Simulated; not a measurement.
# Pd2La2Ge2, a composed functional: a self-consistent calculation at fixed positions

Program: an electronic-structure code (development build), plane waves with its own PAW datasets. The cell is a known structure type with other elements put in, at an estimated volume. It was generated, and needn't be a real material.

## Input

Lengths are in Å, energies in eV and positions fractional. Keys for the starting density, mixing and convergence are left out.

```yaml
crystal:
  lattice:
    - [4.231184, 0.0, 0.0]
    - [0.0, 4.231184, 0.0]
    - [0.0, 0.0, 7.09031]
  atoms:
    - { symbol: Pd, position: [0.0, 0.0, 0.0] }
    - { symbol: Pd, position: [0.5, 0.5, 0.0] }
    - { symbol: La, position: [0.0, 0.5, 0.33] }
    - { symbol: La, position: [0.5, 0.0, 0.67] }
    - { symbol: Ge, position: [0.0, 0.5, 0.83] }
    - { symbol: Ge, position: [0.5, 0.0, 0.17] }
kpoints:
  mp_grid: { grid: [4, 4, 3], shift: [0.5, 0.5, 0.0] }
magnetization:
  spin_polarized: false
scf:
  occupations: { method: cold, width: 0.0194 }
  lower_state_search: "off"
hamiltonian:
  pseudopotentials: { kind: paw }
  xc: { exchange: slater, correlation: none }
basis:
  ecutwfc: 420
```

## Result

- Free energy: -33582.6810 eV per cell, -5597.1135 eV per atom (its zero depends on the PAW datasets)
- Energy extrapolated to zero smearing: -33582.6814 eV per cell
- Valence electrons: 86
- k-points at the start of the run: 6
- Spin: not polarised

Electrons near each atom are the smooth valence density's integral over a sphere (radii in Å: Pd 1.40, La 1.40, Ge 1.40). The spheres may overlap, only waves up to 11 Å⁻¹ are summed, and the values aren't ionic charges.

| Atom | Electrons |
|---|---|
| Pd 1 | 17.68 |
| Pd 2 | 17.68 |
| La 3 | 8.25 |
| La 4 | 8.25 |
| Ge 5 | 13.43 |
| Ge 6 | 13.43 |

Long-wave Fourier components of the smooth valence density, as the integral over the cell of the density times exp(-iG·r), in electrons:

| h k l | d, Å | Re | Im |
|---|---|---|---|
| 0 0 1 | 7.090 | 37.0 | 0.00 |
| 0 1 1 | 3.633 | 0.00 | -9.48 |
| 0 1 -1 | 3.633 | 0.00 | 9.48 |
| 1 0 1 | 3.633 | 0.00 | 9.48 |
| 1 0 -1 | 3.633 | 0.00 | -9.48 |
| 0 0 2 | 3.545 | 8.93 | 0.00 |
| 1 1 0 | 2.992 | -4.01 | 0.00 |
| 1 -1 0 | 2.992 | -4.01 | 0.00 |
| 1 1 1 | 2.756 | 16.1 | 0.00 |
| 1 1 -1 | 2.756 | 16.1 | 0.00 |
| 1 -1 1 | 2.756 | 16.1 | 0.00 |
| 1 -1 -1 | 2.756 | 16.1 | 0.00 |
| 0 1 2 | 2.717 | 0.00 | -20.8 |
| 0 1 -2 | 2.717 | 0.00 | 20.8 |

This state isn't known to be the ground state.
